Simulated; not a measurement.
# Hg2Ag2V2O8, PBE: a self-consistent calculation at fixed positions

Program: an electronic-structure code (development build), plane waves with its own PAW datasets. The cell is a slab in vacuum. It was generated, and needn't be a real material.

## Input

Lengths are in Å, energies in eV and positions fractional. Keys for the starting density, mixing and convergence are left out.

```yaml
crystal:
  lattice:
    - [5.852271, 0.0, 0.0]
    - [-2.6593, 4.776545, 0.0]
    - [0.0, 0.0, 22.91690872]
  atoms:
    - { symbol: Hg, position: [0.004549, 0.035188, 0.5445507] }
    - { symbol: Hg, position: [0.993131, 0.007425, 0.38787637] }
    - { symbol: Ag, position: [0.639369, 0.287819, 0.45801588] }
    - { symbol: Ag, position: [0.357556, 0.796192, 0.62034568] }
    - { symbol: V, position: [0.686751, 0.444474, 0.6203983], spin: 2.0 }
    - { symbol: V, position: [0.304598, 0.645005, 0.4643448], spin: 2.0 }
    - { symbol: O, position: [0.34341, 0.305488, 0.62909483] }
    - { symbol: O, position: [0.063261, 0.748166, 0.45944505] }
    - { symbol: O, position: [0.911261, 0.795051, 0.61623801] }
    - { symbol: O, position: [0.197237, 0.300554, 0.46683868] }
    - { symbol: O, position: [0.498829, 0.787673, 0.52609198] }
    - { symbol: O, position: [0.735692, 0.288762, 0.55756728] }
    - { symbol: O, position: [0.780865, 0.250971, 0.37090517] }
    - { symbol: O, position: [0.53185, 0.785865, 0.40366711] }
kpoints:
  mp_grid: { grid: [4, 4, 1], shift: [0.0, 0.0, 0.0] }
magnetization:
  spin_polarized: true
scf:
  occupations: { method: fermi_dirac }
hamiltonian:
  pseudopotentials: { kind: paw }
  xc: pbe
efield:
  axis: 3
  dipole_correction: true
basis:
  ecutwfc: 420
```

## Result

- Free energy: -53163.3083 eV per cell, -3797.3792 eV per atom (its zero depends on the PAW datasets)
- Energy extrapolated to zero smearing: -53163.2746 eV per cell
- Valence electrons: 152
- k-points at the start of the run: 10
- Spin: collinear
- Total spin moment of the cell: about -0.1 μB

Electrons near each atom are the smooth valence density's integral over a sphere (radii in Å: Hg 1.40, Ag 1.40, V 1.40, O 0.95). The spheres may overlap, only waves up to 11 Å⁻¹ are summed, and the values aren't ionic charges. The spin moments are the program's own, from other spheres that don't overlap.

| Atom | Electrons | Spin moment, μB |
|---|---|---|
| Hg 1 | 18.51 | 0.00 |
| Hg 2 | 18.38 | 0.01 |
| Ag 3 | 17.85 | -0.07 |
| Ag 4 | 17.78 | 0.01 |
| V 5 | 13.58 | 0.48 |
| V 6 | 14.41 | 0.01 |
| O 7 | 5.55 | -0.04 |
| O 8 | 5.63 | 0.00 |
| O 9 | 5.71 | -0.02 |
| O 10 | 5.74 | 0.00 |
| O 11 | 5.62 | 0.00 |
| O 12 | 5.58 | -0.05 |
| O 13 | 5.31 | -0.72 |
| O 14 | 5.53 | -0.13 |

Long-wave Fourier components of the smooth valence density, as the integral over the cell of the density times exp(-iG·r), in electrons:

| h k l | d, Å | Re | Im |
|---|---|---|---|
| 0 0 1 | 22.917 | -129 | 7.52 |
| 0 0 2 | 11.459 | 71.0 | -8.25 |
| 0 0 3 | 7.639 | -8.60 | 0.26 |
| 0 0 4 | 5.729 | -30.2 | 12.3 |
| 1 0 0 | 5.113 | 2.90 | 2.71 |
| 1 0 1 | 4.990 | 3.08 | -13.6 |
| 1 0 -1 | 4.990 | -8.94 | 9.97 |
| 1 -1 0 | 4.865 | 2.41 | -0.48 |
| 0 1 0 | 4.777 | 15.7 | 0.39 |
| 1 -1 1 | 4.759 | 6.52 | -4.50 |
| 1 -1 -1 | 4.759 | -9.65 | 3.27 |
| 0 1 1 | 4.676 | -21.9 | -7.17 |
| 0 1 -1 | 4.676 | -3.96 | 8.91 |
| 1 0 2 | 4.669 | -4.27 | 13.7 |

This state isn't known to be the ground state.
